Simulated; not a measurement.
# As2CaMn2, r2SCAN: a self-consistent calculation at fixed positions

Program: an electronic-structure code (development build), plane waves with its own PAW datasets. The cell is a known structure type with other elements put in, at an estimated volume. It was generated, and needn't be a real material.

## Input

Lengths are in Å, energies in eV and positions fractional. Keys for the starting density, mixing and convergence are left out.

```yaml
crystal:
  lattice:
    - [2.106106, 3.647882, 0.0]
    - [-2.106106, 3.647882, 0.0]
    - [0.0, 0.0, 7.098958]
  atoms:
    - { symbol: As, position: [0.3333, 0.3334, 0.26] }
    - { symbol: As, position: [0.6667, 0.6666, 0.74] }
    - { symbol: Ca, position: [0.0, 0.0, 0.0] }
    - { symbol: Mn, position: [0.3333, 0.3334, 0.62] }
    - { symbol: Mn, position: [0.6667, 0.6666, 0.38] }
kpoints:
  mp_grid: { grid: [5, 5, 3], shift: [0.0, 0.0, 0.5] }
magnetization:
  spin_polarized: false
scf:
  occupations: { method: cold, width: 0.0224 }
  lower_state_search: "off"
hamiltonian:
  pseudopotentials: { kind: paw }
  xc: r2scan
basis:
  ecutwfc: 500
```

## Result

- Free energy: -19358.3030 eV per cell, -3871.6606 eV per atom (its zero depends on the PAW datasets)
- Energy extrapolated to zero smearing: -19358.3030 eV per cell
- Valence electrons: 70
- k-points at the start of the run: 24
- Spin: not polarised

Electrons near each atom are the smooth valence density's integral over a sphere (radii in Å: As 1.40, Ca 1.40, Mn 1.40). The spheres may overlap, only waves up to 11 Å⁻¹ are summed, and the values aren't ionic charges.

| Atom | Electrons |
|---|---|
| As 1 | 14.19 |
| As 2 | 14.19 |
| Ca 3 | 8.39 |
| Mn 4 | 14.25 |
| Mn 5 | 14.25 |

Long-wave Fourier components of the smooth valence density, as its integral over the cell times exp(-iG·r), in electrons:

| h k l | d, Å | Re | Im |
|---|---|---|---|
| 0 0 1 | 7.099 | -13.4 | 0.00 |
| 0 1 0 | 3.648 | -16.4 | 0.00 |
| 1 1 0 | 3.648 | -16.4 | 0.00 |
| 1 0 0 | 3.648 | -16.4 | 0.00 |
| 0 0 2 | 3.550 | -14.4 | 0.00 |
| 0 1 1 | 3.245 | 9.09 | 0.00 |
| 0 1 -1 | 3.245 | 19.9 | 0.00 |
| 1 1 1 | 3.245 | 19.9 | 0.00 |
| 1 1 -1 | 3.245 | 9.08 | 0.00 |
| 1 0 1 | 3.245 | 9.08 | 0.00 |
| 1 0 -1 | 3.245 | 19.9 | 0.00 |
| 0 1 2 | 2.544 | -0.94 | 0.00 |
| 0 1 -2 | 2.544 | 27.1 | 0.00 |
| 1 0 2 | 2.544 | -0.96 | 0.00 |

This state isn't known to be the ground state.
